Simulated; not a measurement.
# Ge2Zn2S8Li4, r2SCAN: a self-consistent calculation at fixed positions

Program: an electronic-structure code (development build), plane waves with its own PAW datasets. The cell is disordered. It was generated, and needn't be a real material.

## Input

Lengths are in Å, energies in eV and positions fractional. Keys for the starting density, mixing and convergence are left out.

```yaml
crystal:
  lattice:
    - [7.661942, -0.707306, 2.066822]
    - [-0.033699, 6.717378, 1.228372]
    - [1.145622, -0.249667, 6.926087]
  atoms:
    - { symbol: Ge, position: [0.853602, 0.322611, 0.58639] }
    - { symbol: Ge, position: [0.099388, 0.330114, 0.787005] }
    - { symbol: Zn, position: [0.481167, 0.430053, 0.473961] }
    - { symbol: Zn, position: [0.182384, 0.129267, 0.310966] }
    - { symbol: S, position: [0.660021, 0.650793, 0.655112] }
    - { symbol: S, position: [0.547843, 0.098528, 0.240722] }
    - { symbol: S, position: [0.882412, 0.196643, 0.217284] }
    - { symbol: S, position: [0.603906, 0.029455, 0.58998] }
    - { symbol: S, position: [0.745665, 0.438439, 0.998618] }
    - { symbol: S, position: [0.490385, 0.270663, 0.899012] }
    - { symbol: S, position: [0.257076, 0.548726, 0.984171] }
    - { symbol: S, position: [0.303602, 0.781768, 0.493077] }
    - { symbol: Li, position: [0.235291, 0.962959, 0.906226] }
    - { symbol: Li, position: [0.937627, 0.820677, 0.785389] }
    - { symbol: Li, position: [0.031799, 0.717276, 0.339232] }
    - { symbol: Li, position: [0.527626, 0.759342, 0.062281] }
kpoints:
  mp_grid: { grid: [3, 3, 3], shift: [0.0, 0.5, 0.5] }
magnetization:
  spin_polarized: false
scf:
  occupations: { method: fermi_dirac }
  lower_state_search: "off"
hamiltonian:
  pseudopotentials: { kind: paw }
  xc: r2scan
basis:
  ecutwfc: 500
```

## Result

- Free energy: -23321.3568 eV per cell, -1457.5848 eV per atom (its zero depends on the PAW datasets)
- Energy extrapolated to zero smearing: -23321.2317 eV per cell
- Valence electrons: 112
- k-points at the start of the run: 14
- Spin: not polarised

Electrons near each atom are the smooth valence density's integral over a sphere (radii in Å: Ge 1.40, Zn 1.40, S 1.32, Li 1.40). The spheres may overlap, only waves up to 11 Å⁻¹ are summed, and the values aren't ionic charges.

| Atom | Electrons |
|---|---|
| Ge 1 | 12.52 |
| Ge 2 | 12.49 |
| Zn 3 | 10.79 |
| Zn 4 | 10.86 |
| S 5 | 5.09 |
| S 6 | 5.04 |
| S 7 | 5.08 |
| S 8 | 5.05 |
| S 9 | 5.12 |
| S 10 | 5.05 |
| S 11 | 5.11 |
| S 12 | 5.07 |
| Li 13 | 2.40 |
| Li 14 | 2.30 |
| Li 15 | 2.38 |
| Li 16 | 2.38 |

Long-wave Fourier components of the smooth valence density, as the integral over the cell of the density times exp(-iG·r), in electrons:

| h k l | d, Å | Re | Im |
|---|---|---|---|
| 1 0 0 | 7.197 | -0.95 | -3.15 |
| 0 1 0 | 6.715 | -12.5 | -32.2 |
| 0 0 1 | 6.288 | -15.8 | 7.86 |
| 1 0 1 | 6.234 | -2.60 | 0.31 |
| 1 -1 0 | 5.221 | -2.15 | 4.92 |
| 0 1 1 | 5.057 | 2.38 | -11.7 |
| 1 1 1 | 4.749 | -7.59 | -1.91 |
| 1 1 0 | 4.649 | 3.54 | -16.6 |
| 1 -1 1 | 4.407 | -10.0 | -3.62 |
| 0 1 -1 | 4.232 | -1.03 | 20.6 |
| 1 0 -1 | 3.970 | 10.0 | -11.6 |
| 2 0 1 | 3.929 | -3.07 | -5.67 |
| 1 -1 -1 | 3.714 | 9.75 | 7.60 |
| 2 0 0 | 3.599 | 2.80 | -7.06 |

This state isn't known to be the ground state.
